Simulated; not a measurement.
# ZnWO6Sr2, PBE: a self-consistent calculation at fixed positions

Program: an electronic-structure code (development build), plane waves with its own PAW datasets. The cell matches entry 1541623 of the Crystallography Open Database, at 1.021 times its volume per atom.

## Input

Lengths are in Å, energies in eV and positions fractional. Keys for the starting density, mixing and convergence are left out.

```yaml
crystal:
  lattice:
    - [0.0, 4.005288, 4.005288]
    - [4.005288, 0.0, 4.005288]
    - [4.005288, 4.005288, 0.0]
  atoms:
    - { symbol: Zn, position: [0.5, 0.5, 0.5] }
    - { symbol: W, position: [0.0, 0.0, 0.0] }
    - { symbol: O, position: [0.725, 0.275, 0.275] }
    - { symbol: O, position: [0.275, 0.725, 0.275] }
    - { symbol: O, position: [0.275, 0.725, 0.725] }
    - { symbol: O, position: [0.725, 0.275, 0.725] }
    - { symbol: O, position: [0.275, 0.275, 0.725] }
    - { symbol: O, position: [0.725, 0.725, 0.275] }
    - { symbol: Sr, position: [0.25, 0.25, 0.25] }
    - { symbol: Sr, position: [0.75, 0.75, 0.75] }
kpoints:
  mp_grid: { grid: [4, 4, 4], shift: [0.0, 0.0, 0.0] }
magnetization:
  spin_polarized: false
scf:
  occupations: { method: fermi_dirac }
  lower_state_search: "off"
hamiltonian:
  pseudopotentials: { kind: paw }
  xc: pbe
basis:
  ecutwfc: 420
```

## Result

- Free energy: -24198.6623 eV per cell, -2419.8662 eV per atom (its zero depends on the PAW datasets)
- Energy extrapolated to zero smearing: -24198.6202 eV per cell
- Valence electrons: 82
- k-points at the start of the run: 8
- Spin: not polarised

Electrons near each atom are the smooth valence density's integral over a sphere (radii in Å: Zn 1.40, W 1.40, O 0.95, Sr 1.40). The spheres may overlap, only waves up to 11 Å⁻¹ are summed, and the values aren't ionic charges.

| Atom | Electrons |
|---|---|
| Zn 1 | 14.18 |
| W 2 | 11.97 |
| O 3 | 5.66 |
| O 4 | 5.66 |
| O 5 | 5.66 |
| O 6 | 5.66 |
| O 7 | 5.66 |
| O 8 | 5.66 |
| Sr 9 | 7.99 |
| Sr 10 | 7.99 |

Long-wave Fourier components of the smooth valence density, as its integral over the cell times exp(-iG·r), in electrons:

| h k l | d, Å | Re | Im |
|---|---|---|---|
| 0 0 1 | 4.625 | -4.94 | 0.00 |
| 0 1 0 | 4.625 | -4.94 | 0.00 |
| 1 0 0 | 4.625 | -4.94 | 0.00 |
| 1 1 1 | 4.625 | -4.94 | 0.00 |
| 0 1 1 | 4.005 | 17.3 | 0.00 |
| 1 0 1 | 4.005 | 17.3 | 0.00 |
| 1 1 0 | 4.005 | 17.3 | 0.00 |
| 0 1 -1 | 2.832 | 15.5 | 0.00 |
| 1 0 -1 | 2.832 | 15.5 | 0.00 |
| 1 1 2 | 2.832 | 15.5 | 0.00 |
| 1 2 1 | 2.832 | 15.5 | 0.00 |
| 1 -1 0 | 2.832 | 15.5 | 0.00 |
| 2 1 1 | 2.832 | 15.5 | 0.00 |
| 0 1 2 | 2.415 | -0.93 | 0.00 |

This state isn't known to be the ground state.
